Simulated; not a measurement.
# Pd4Cl, a composed functional: a self-consistent calculation at fixed positions

Program: an electronic-structure code (development build), plane waves with its own PAW datasets. The cell is a known structure type with other elements put in, at an estimated volume. It was generated, and needn't be a real material.

## Input

Lengths are in Å, energies in eV and positions fractional. Keys for the starting density, mixing and convergence are left out.

```yaml
crystal:
  lattice:
    - [0.0, 0.0, 3.986034]
    - [3.214182, -3.214182, 1.993017]
    - [3.214182, 3.214182, -1.993017]
  atoms:
    - { symbol: Pd, position: [0.4, 0.8, 0.6] }
    - { symbol: Pd, position: [0.2, 0.4, 0.8] }
    - { symbol: Pd, position: [0.6, 0.2, 0.4] }
    - { symbol: Pd, position: [0.8, 0.6, 0.2] }
    - { symbol: Cl, position: [0.0, 0.0, 0.0] }
kpoints:
  mp_grid: { grid: [5, 4, 4], shift: [0.0, 0.5, 0.5] }
magnetization:
  spin_polarized: false
scf:
  occupations: { method: fermi_dirac }
  lower_state_search: "off"
hamiltonian:
  pseudopotentials: { kind: paw }
  xc: { exchange: r2scan, correlation: pbe }
basis:
  ecutwfc: 500
```

## Result

- Free energy: -29023.6553 eV per cell, -5804.7311 eV per atom (its zero depends on the PAW datasets)
- Energy extrapolated to zero smearing: -29023.5152 eV per cell
- Valence electrons: 79
- k-points at the start of the run: 40
- Spin: not polarised

Electrons near each atom are the smooth valence density's integral over a sphere (radii in Å: Pd 1.40, Cl 1.28). The spheres may overlap, only waves up to 11 Å⁻¹ are summed, and the values aren't ionic charges.

| Atom | Electrons |
|---|---|
| Pd 1 | 17.18 |
| Pd 2 | 17.18 |
| Pd 3 | 17.18 |
| Pd 4 | 17.18 |
| Cl 5 | 6.20 |

Long-wave Fourier components of the smooth valence density, as its integral over the cell times exp(-iG·r), in electrons:

| h k l | d, Å | Re | Im |
|---|---|---|---|
| 0 0 1 | 4.545 | -9.68 | 0.00 |
| 0 1 0 | 4.545 | -9.68 | 0.00 |
| 1 0 0 | 3.388 | -8.71 | 0.00 |
| 1 0 -1 | 3.388 | -8.71 | 0.00 |
| 1 1 0 | 3.388 | -8.71 | 0.00 |
| 1 1 -1 | 3.388 | -8.71 | 0.00 |
| 0 1 1 | 3.214 | -8.47 | 0.00 |
| 0 1 -1 | 3.214 | -8.47 | 0.00 |
| 1 0 1 | 2.332 | 38.7 | 0.00 |
| 1 0 -2 | 2.332 | -6.95 | 0.00 |
| 1 1 1 | 2.332 | -6.95 | 0.00 |
| 1 1 -2 | 2.332 | 38.7 | 0.00 |
| 1 2 0 | 2.332 | 38.7 | 0.00 |
| 1 2 -1 | 2.332 | -6.95 | 0.00 |

This state isn't known to be the ground state.
